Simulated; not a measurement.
# Al2F12Cs4, PBE: a self-consistent calculation at fixed positions

Program: an electronic-structure code (development build), plane waves with its own PAW datasets. The cell is a slab in vacuum. It was generated, and needn't be a real material.

## Input

Lengths are in Å, energies in eV and positions fractional. Keys for the starting density, mixing and convergence are left out.

```yaml
crystal:
  lattice:
    - [6.302407, 0.0, 0.0]
    - [-0.144818, 12.232186, 0.0]
    - [0.0, 0.0, 22.08226721]
  atoms:
    - { symbol: Al, position: [0.736163, 0.194995, 0.45234427] }
    - { symbol: Al, position: [0.22588, 0.628875, 0.53915495] }
    - { symbol: F, position: [0.759243, 0.364263, 0.43731103] }
    - { symbol: F, position: [0.234466, 0.76202, 0.53939321] }
    - { symbol: F, position: [0.475332, 0.591905, 0.49304527] }
    - { symbol: F, position: [0.963053, 0.021249, 0.60181775] }
    - { symbol: F, position: [0.033254, 0.603032, 0.48365139] }
    - { symbol: F, position: [0.510521, 0.992573, 0.59602662] }
    - { symbol: F, position: [0.471129, 0.810588, 0.40477542] }
    - { symbol: F, position: [0.961246, 0.21568, 0.51788897] }
    - { symbol: F, position: [0.023286, 0.817702, 0.39818226] }
    - { symbol: F, position: [0.513783, 0.210238, 0.50945117] }
    - { symbol: F, position: [0.735708, 0.043703, 0.460043] }
    - { symbol: F, position: [0.183759, 0.468078, 0.55489084] }
    - { symbol: Cs, position: [0.269938, 0.388649, 0.41494935] }
    - { symbol: Cs, position: [0.731104, 0.810544, 0.51749819] }
    - { symbol: Cs, position: [0.273105, 0.016137, 0.48577146] }
    - { symbol: Cs, position: [0.76933, 0.432555, 0.57288718] }
kpoints:
  mp_grid: { grid: [3, 2, 1], shift: [0.5, 0.5, 0.0] }
magnetization:
  spin_polarized: false
scf:
  occupations: { method: fermi_dirac }
hamiltonian:
  pseudopotentials: { kind: paw }
  xc: pbe
basis:
  ecutwfc: 420
```

## Result

- Free energy: -33464.9285 eV per cell, -1859.1627 eV per atom (its zero depends on the PAW datasets)
- Energy extrapolated to zero smearing: -33464.6667 eV per cell
- Valence electrons: 126
- k-points at the start of the run: 3
- Spin: not polarised

Electrons near each atom are the smooth valence density's integral over a sphere (radii in Å: Al 1.40, F 0.96, Cs 1.40). The spheres may overlap, only waves up to 11 Å⁻¹ are summed, and the values aren't ionic charges.

| Atom | Electrons |
|---|---|
| Al 1 | 2.34 |
| Al 2 | 3.81 |
| F 3 | 6.61 |
| F 4 | 6.76 |
| F 5 | 6.67 |
| F 6 | 6.44 |
| F 7 | 6.73 |
| F 8 | 6.48 |
| F 9 | 6.46 |
| F 10 | 6.62 |
| F 11 | 6.45 |
| F 12 | 6.66 |
| F 13 | 6.66 |
| F 14 | 6.66 |
| Cs 15 | 6.66 |
| Cs 16 | 6.68 |
| Cs 17 | 6.69 |
| Cs 18 | 6.69 |

Long-wave Fourier components of the smooth valence density, as its integral over the cell times exp(-iG·r), in electrons:

| h k l | d, Å | Re | Im |
|---|---|---|---|
| 0 0 1 | 22.082 | -116 | -0.63 |
| 0 1 0 | 12.232 | 4.06 | 3.04 |
| 0 0 2 | 11.041 | 87.9 | 0.69 |
| 0 1 1 | 10.700 | 0.90 | 0.97 |
| 0 1 -1 | 10.700 | -5.67 | -5.15 |
| 0 1 2 | 8.196 | -6.30 | -4.46 |
| 0 1 -2 | 8.196 | 2.75 | 3.86 |
| 0 0 3 | 7.361 | -52.6 | 0.07 |
| 0 1 3 | 6.307 | 8.98 | 5.31 |
| 0 1 -3 | 6.307 | 3.57 | 0.56 |
| 1 0 0 | 6.302 | 1.14 | 0.18 |
| 0 2 0 | 6.116 | 6.76 | 8.82 |
| 1 0 1 | 6.060 | -2.15 | 1.49 |
| 1 0 -1 | 6.060 | 0.80 | -1.95 |

This state isn't known to be the ground state.
